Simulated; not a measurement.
# Pb4Te4Pd6, PBE: a self-consistent calculation at fixed positions

Program: an electronic-structure code (development build), plane waves with its own PAW datasets. The cell is strained, with displaced atoms. It was generated, and needn't be a real material.

## Input

Lengths are in Å, energies in eV and positions fractional. Keys for the starting density, mixing and convergence are left out.

```yaml
crystal:
  lattice:
    - [8.81062, 0.002897, -0.223607]
    - [0.002001, 5.955726, -0.033162]
    - [-0.164274, -0.03528, 6.449397]
  atoms:
    - { symbol: Pb, position: [0.250332, 0.744683, 0.805226] }
    - { symbol: Pb, position: [0.731712, 0.248992, 0.176853] }
    - { symbol: Pb, position: [0.254128, 0.261076, 0.250789] }
    - { symbol: Pb, position: [0.743283, 0.755202, 0.748997] }
    - { symbol: Te, position: [0.944801, 0.256963, 0.644144] }
    - { symbol: Te, position: [0.541146, 0.234559, 0.665237] }
    - { symbol: Te, position: [0.440276, 0.755756, 0.34233] }
    - { symbol: Te, position: [0.055919, 0.739397, 0.32597] }
    - { symbol: Pd, position: [0.255122, 0.28066, 0.777555] }
    - { symbol: Pd, position: [0.740108, 0.743237, 0.201444] }
    - { symbol: Pd, position: [0.009781, 0.990957, 0.990078] }
    - { symbol: Pd, position: [0.509301, 0.529721, 0.988231] }
    - { symbol: Pd, position: [0.49808, 0.024547, 0.987] }
    - { symbol: Pd, position: [0.000126, 0.485697, 0.002642] }
kpoints:
  mp_grid: { grid: [2, 3, 3], shift: [0.5, 0.5, 0.5] }
magnetization:
  spin_polarized: false
scf:
  occupations: { method: fermi_dirac }
  lower_state_search: "off"
hamiltonian:
  pseudopotentials: { kind: paw }
  xc: pbe
basis:
  ecutwfc: 420
```

## Result

- Free energy: -117386.8565 eV per cell, -8384.7755 eV per atom (its zero depends on the PAW datasets)
- Energy extrapolated to zero smearing: -117386.7554 eV per cell
- Valence electrons: 228
- k-points at the start of the run: 9
- Spin: not polarised

Electrons near each atom are the smooth valence density's integral over a sphere (radii in Å: Pb 1.40, Te 1.40, Pd 1.40). The spheres may overlap, only waves up to 11 Å⁻¹ are summed, and the values aren't ionic charges.

| Atom | Electrons |
|---|---|
| Pb 1 | 11.98 |
| Pb 2 | 11.98 |
| Pb 3 | 11.90 |
| Pb 4 | 11.91 |
| Te 5 | 14.06 |
| Te 6 | 14.17 |
| Te 7 | 14.05 |
| Te 8 | 14.10 |
| Pd 9 | 17.24 |
| Pd 10 | 17.20 |
| Pd 11 | 17.24 |
| Pd 12 | 17.35 |
| Pd 13 | 17.41 |
| Pd 14 | 17.30 |

Long-wave Fourier components of the smooth valence density, as its integral over the cell times exp(-iG·r), in electrons:

| h k l | d, Å | Re | Im |
|---|---|---|---|
| 1 0 0 | 8.802 | -4.21 | -2.08 |
| 0 0 1 | 6.443 | 52.0 | 3.25 |
| 0 1 0 | 5.955 | -4.05 | 0.33 |
| 1 0 -1 | 5.330 | -14.8 | 5.38 |
| 1 0 1 | 5.077 | 12.6 | 0.77 |
| 1 1 0 | 4.933 | -16.5 | 2.00 |
| 1 -1 0 | 4.932 | 10.7 | 2.11 |
| 2 0 0 | 4.401 | 27.1 | -4.40 |
| 0 1 -1 | 4.397 | -30.8 | 1.53 |
| 0 1 1 | 4.349 | 29.1 | 2.93 |
| 1 1 -1 | 3.990 | -2.80 | 0.43 |
| 1 -1 -1 | 3.953 | 11.3 | -4.70 |
| 1 -1 1 | 3.880 | 5.52 | -0.94 |
| 1 1 1 | 3.848 | -8.81 | -0.63 |

This state isn't known to be the ground state.
